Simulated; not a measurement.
# ZnAgF3, r2SCAN: a self-consistent calculation at fixed positions

Program: an electronic-structure code (development build), plane waves with its own PAW datasets. The cell is strained, with displaced atoms. It was generated, and needn't be a real material.

## Input

Lengths are in Å, energies in eV and positions fractional. Keys for the starting density, mixing and convergence are left out.

```yaml
crystal:
  lattice:
    - [3.833559, -0.071471, -0.001308]
    - [-0.071471, 3.825536, 0.012256]
    - [-0.001308, 0.012256, 3.86423]
  atoms:
    - { symbol: Zn, position: [0.498944, 0.496384, 0.500829] }
    - { symbol: Ag, position: [0.996241, 0.99959, 0.999739] }
    - { symbol: F, position: [0.496409, 0.498311, 0.998986] }
    - { symbol: F, position: [0.997555, 0.506459, 0.497786] }
    - { symbol: F, position: [0.508946, 0.995762, 0.496362] }
kpoints:
  mp_grid: { grid: [5, 5, 5], shift: [0.5, 0.0, 0.5] }
magnetization:
  spin_polarized: false
scf:
  occupations: { method: fermi_dirac }
  lower_state_search: "off"
hamiltonian:
  pseudopotentials: { kind: paw }
  xc: r2scan
basis:
  ecutwfc: 500
```

## Result

- Free energy: -13359.8835 eV per cell, -2671.9767 eV per atom (its zero depends on the PAW datasets)
- Energy extrapolated to zero smearing: -13359.8835 eV per cell
- Valence electrons: 52
- k-points at the start of the run: 63
- Spin: not polarised

Electrons near each atom are the smooth valence density's integral over a sphere (radii in Å: Zn 1.40, Ag 1.40, F 0.96). The spheres may overlap, only waves up to 11 Å⁻¹ are summed, and the values aren't ionic charges.

| Atom | Electrons |
|---|---|
| Zn 1 | 12.45 |
| Ag 2 | 17.73 |
| F 3 | 6.78 |
| F 4 | 6.79 |
| F 5 | 6.79 |

Long-wave Fourier components of the smooth valence density, as its integral over the cell times exp(-iG·r), in electrons:

| h k l | d, Å | Re | Im |
|---|---|---|---|
| 0 0 1 | 3.864 | -0.83 | -0.11 |
| 1 0 0 | 3.832 | -0.84 | 0.58 |
| 0 1 0 | 3.824 | -0.84 | 0.17 |
| 1 -1 0 | 2.758 | 14.8 | 0.33 |
| 0 1 1 | 2.727 | 14.6 | -0.30 |
| 1 0 -1 | 2.721 | 14.6 | -0.15 |
| 1 0 1 | 2.720 | 14.6 | -0.17 |
| 0 1 -1 | 2.709 | 14.5 | -0.09 |
| 1 1 0 | 2.657 | 14.3 | 0.99 |
| 1 -1 -1 | 2.250 | 16.2 | 0.01 |
| 1 -1 1 | 2.240 | 16.2 | 0.50 |
| 1 1 1 | 2.194 | 15.8 | 0.19 |
| 1 1 -1 | 2.185 | 15.7 | -0.29 |
| 0 0 2 | 1.932 | 26.1 | 0.29 |

This state isn't known to be the ground state.
